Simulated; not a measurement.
# Te2Ru2, PBE: a self-consistent calculation at fixed positions

Program: an electronic-structure code (development build), plane waves with its own PAW datasets. The cell is a known structure type with other elements put in, then strained and with its atoms displaced. It was generated, and needn't be a real material.

## Input

Lengths are in Å, energies in eV and positions fractional. Keys for the starting density, mixing and convergence are left out.

```yaml
crystal:
  lattice:
    - [4.060569, -0.027325, -0.10035]
    - [-2.053949, 3.47522, 0.12675]
    - [-0.137698, 0.12133, 5.72]
  atoms:
    - { symbol: Te, position: [0.31677, 0.661547, 0.213314] }
    - { symbol: Te, position: [0.687671, 0.373319, 0.744928] }
    - { symbol: Ru, position: [0.937199, 0.009317, 0.049883] }
    - { symbol: Ru, position: [0.05388, 0.98896, 0.517904] }
kpoints:
  mp_grid: { grid: [5, 5, 3], shift: [0.5, 0.5, 0.0] }
magnetization:
  spin_polarized: true
  magnetic_field: 2.99
scf:
  occupations: { method: gaussian, width: 0.1475 }
hamiltonian:
  pseudopotentials: { kind: paw }
  xc: pbe
basis:
  ecutwfc: 420
```

## Result

- Free energy: -25716.1261 eV per cell, -6429.0315 eV per atom (its zero depends on the PAW datasets)
- Energy extrapolated to zero smearing: -25716.1098 eV per cell
- Valence electrons: 64
- k-points at the start of the run: 38
- Spin: collinear, with every site's spin moment under 0.01 μB

Electrons near each atom are the smooth valence density's integral over a sphere (radii in Å: Te 1.40, Ru 1.40). The spheres may overlap, only waves up to 11 Å⁻¹ are summed, and the values aren't ionic charges.

| Atom | Electrons |
|---|---|
| Te 1 | 14.40 |
| Te 2 | 14.27 |
| Ru 3 | 15.50 |
| Ru 4 | 15.26 |

Long-wave Fourier components of the smooth valence density, as its integral over the cell times exp(-iG·r), in electrons:

| h k l | d, Å | Re | Im |
|---|---|---|---|
| 0 0 1 | 5.711 | 2.04 | -2.35 |
| 1 -1 0 | 3.518 | 9.86 | -0.52 |
| 1 0 0 | 3.481 | 12.1 | 0.71 |
| 0 1 0 | 3.459 | 8.89 | 1.55 |
| 1 -1 -1 | 3.084 | -19.9 | 10.5 |
| 0 1 1 | 3.016 | 12.8 | -2.87 |
| 1 0 -1 | 2.999 | 14.0 | 6.19 |
| 1 0 1 | 2.946 | -16.4 | 2.92 |
| 1 -1 1 | 2.913 | 15.8 | 9.46 |
| 0 1 -1 | 2.904 | -15.0 | 4.31 |
| 0 0 2 | 2.855 | -0.41 | -12.2 |
| 1 -1 -2 | 2.289 | 14.4 | 4.36 |
| 0 1 2 | 2.250 | 22.7 | -3.89 |
| 1 0 -2 | 2.230 | 17.9 | 2.97 |

This state isn't known to be the ground state.
